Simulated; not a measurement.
# IrMn3N, r2SCAN +U with spin-orbit coupling: a self-consistent calculation at fixed positions

Program: an electronic-structure code (development build), plane waves with its own PAW datasets. The cell is strained, with displaced atoms. It was generated, and needn't be a real material.

## Input

Lengths are in Å, energies in eV and positions fractional. Keys for the starting density, mixing and convergence are left out.

```yaml
crystal:
  lattice:
    - [3.888916, -0.005296, -0.081089]
    - [-0.005296, 3.946176, -0.118612]
    - [-0.081089, -0.118612, 3.68407]
  atoms:
    - { symbol: Ir, position: [0.955349, 0.040504, 0.093747], spin: 1, spin_axis: [0.99978, -0.00136, -0.02085] }
    - { symbol: Mn, position: [0.952221, 0.476769, 0.488654], spin: 4.5, spin_axis: [0.99978, -0.00136, -0.02085] }
    - { symbol: Mn, position: [0.474794, 0.009163, 0.496207], spin: 4.5, spin_axis: [0.99978, -0.00136, -0.02085] }
    - { symbol: Mn, position: [0.558422, 0.518824, 0.077693], spin: 4.5, spin_axis: [0.99978, -0.00136, -0.02085] }
    - { symbol: "N", position: [0.464025, 0.462104, 0.544858] }
kpoints:
  mp_grid: { grid: [5, 5, 5], shift: [0.0, 0.0, 0.5] }
magnetization:
  noncollinear: true
  spin_orbit: true
scf:
  occupations: { method: cold, width: 0.1059 }
hamiltonian:
  pseudopotentials: { kind: paw_fr }
  xc: r2scan
  hubbard:
    projectors: all-electron-ortho-atomic
    sites: [{ species: Mn, l: d, u_eff: 6.77 }]
basis:
  ecutwfc: 500
```

## Result

- Free energy: -24007.1012 eV per cell, -4801.4202 eV per atom (its zero depends on the PAW datasets)
- Energy extrapolated to zero smearing: -24007.1016 eV per cell
- Valence electrons: 67
- k-points at the start of the run: 125
- Spin: spinor wavefunctions
- Total spin moment of the cell: about (4.5, 0.0, -0.1) μB

Electrons near each atom are the smooth valence density's integral over a sphere (radii in Å: Ir 1.40, Mn 1.40, N 1.02). The spheres may overlap, only waves up to 11 Å⁻¹ are summed, and the values aren't ionic charges. The spin moments are the program's own, under a smooth weight round each atom that overlaps its neighbours', so an atom can show some of a neighbour's spin and they needn't add up to the total.

| Atom | Electrons | Spin moment (x, y, z), μB |
|---|---|---|
| Ir 1 | 16.61 | 0.19, 0.00, 0.00 |
| Mn 2 | 15.52 | 3.77, -0.01, -0.08 |
| Mn 3 | 15.25 | 3.90, 0.00, -0.08 |
| Mn 4 | 15.57 | -3.66, 0.01, 0.08 |
| N 5 | 5.45 | 0.24, 0.00, -0.01 |

Eigenvalues of the Hubbard occupation matrices (spin and orbital together):

- Mn 2 3d: 0.07 0.09 0.10 0.11 0.22 0.90 0.97 0.98 0.99 0.99
- Mn 3 3d: 0.06 0.07 0.08 0.09 0.22 0.90 0.98 0.98 0.99 0.99
- Mn 4 3d: 0.07 0.08 0.10 0.11 0.27 0.90 0.97 0.97 0.98 0.99

Long-wave Fourier components of the smooth valence density, as its integral over the cell times exp(-iG·r), in electrons:

| h k l | d, Å | Re | Im |
|---|---|---|---|
| 0 1 0 | 3.940 | -3.51 | -5.13 |
| 1 0 0 | 3.886 | -3.41 | 8.46 |
| 0 0 1 | 3.676 | -6.69 | -12.1 |
| 0 1 -1 | 2.776 | 2.40 | 2.69 |
| 1 -1 0 | 2.773 | 1.42 | -1.34 |
| 1 1 0 | 2.760 | 2.22 | -8.12 |
| 1 0 -1 | 2.730 | -0.94 | 6.49 |
| 1 0 1 | 2.615 | 5.62 | 2.63 |
| 0 1 1 | 2.608 | 0.79 | 1.16 |
| 1 1 -1 | 2.291 | 28.9 | 6.14 |
| 1 -1 1 | 2.228 | 26.7 | -1.35 |
| 1 -1 -1 | 2.200 | 24.7 | 9.60 |
| 1 1 1 | 2.133 | 22.4 | -5.51 |
| 0 2 0 | 1.970 | 28.4 | -2.19 |

This state isn't known to be the ground state.
